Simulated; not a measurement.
# Te2LuK, r2SCAN: a self-consistent calculation at fixed positions

Program: an electronic-structure code (development build), plane waves with its own PAW datasets. The cell is a known structure type with other elements put in, at an estimated volume, with no exact symmetry. It was generated, and needn't be a real material.

## Input

Lengths are in Å, energies in eV and positions fractional. Keys for the starting density, mixing and convergence are left out.

```yaml
crystal:
  lattice:
    - [4.12297004, -0.00944911, 0.05117704]
    - [-2.06966883, 3.5940657, -0.06198054]
    - [0.10300752, -2.47299137, 7.96129174]
  atoms:
    - { symbol: Te, position: [0.231794, 0.462565, 0.697282] }
    - { symbol: Te, position: [0.753167, 0.531107, 0.300476] }
    - { symbol: Lu, position: [0.514297, 0.009053, 0.49967] }
    - { symbol: K, position: [0.011622, 0.992513, 0.997286] }
kpoints:
  mp_grid: { grid: [5, 5, 3], shift: [0.0, 0.0, 0.0] }
magnetization:
  spin_polarized: false
scf:
  occupations: { method: fermi_dirac }
  lower_state_search: "off"
hamiltonian:
  pseudopotentials: { kind: paw }
  xc: r2scan
basis:
  ecutwfc: 500
```

## Result

- Free energy: -30281.4356 eV per cell, -7570.3589 eV per atom (its zero depends on the PAW datasets)
- Energy extrapolated to zero smearing: -30281.4354 eV per cell
- Valence electrons: 66
- k-points at the start of the run: 38
- Spin: not polarised

Electrons near each atom are the smooth valence density's integral over a sphere (radii in Å: Te 1.40, Lu 1.40, K 1.40). The spheres may overlap, only waves up to 11 Å⁻¹ are summed, and the values aren't ionic charges.

| Atom | Electrons |
|---|---|
| Te 1 | 14.40 |
| Te 2 | 14.39 |
| Lu 3 | 23.00 |
| K 4 | 7.87 |

Long-wave Fourier components of the smooth valence density, as its integral over the cell times exp(-iG·r), in electrons:

| h k l | d, Å | Re | Im |
|---|---|---|---|
| 0 0 1 | 7.934 | -24.7 | 0.02 |
| 0 0 2 | 3.967 | 7.21 | 0.03 |
| 0 1 -1 | 3.559 | -10.6 | 1.32 |
| 1 0 0 | 3.534 | -11.4 | 1.33 |
| 1 -1 0 | 3.525 | -9.78 | 0.02 |
| 1 -1 1 | 3.459 | 3.22 | -1.88 |
| 0 1 0 | 3.417 | 3.42 | -1.20 |
| 1 0 -1 | 3.407 | 3.58 | -3.02 |
| 0 1 -2 | 3.101 | 40.4 | -0.90 |
| 1 0 1 | 3.075 | 40.4 | -0.84 |
| 1 -1 -1 | 3.026 | 39.2 | -0.95 |
| 1 -1 2 | 2.906 | -3.18 | 0.44 |
| 1 0 -2 | 2.840 | -1.93 | 1.39 |
| 0 1 1 | 2.838 | -2.60 | 1.47 |

This state isn't known to be the ground state.
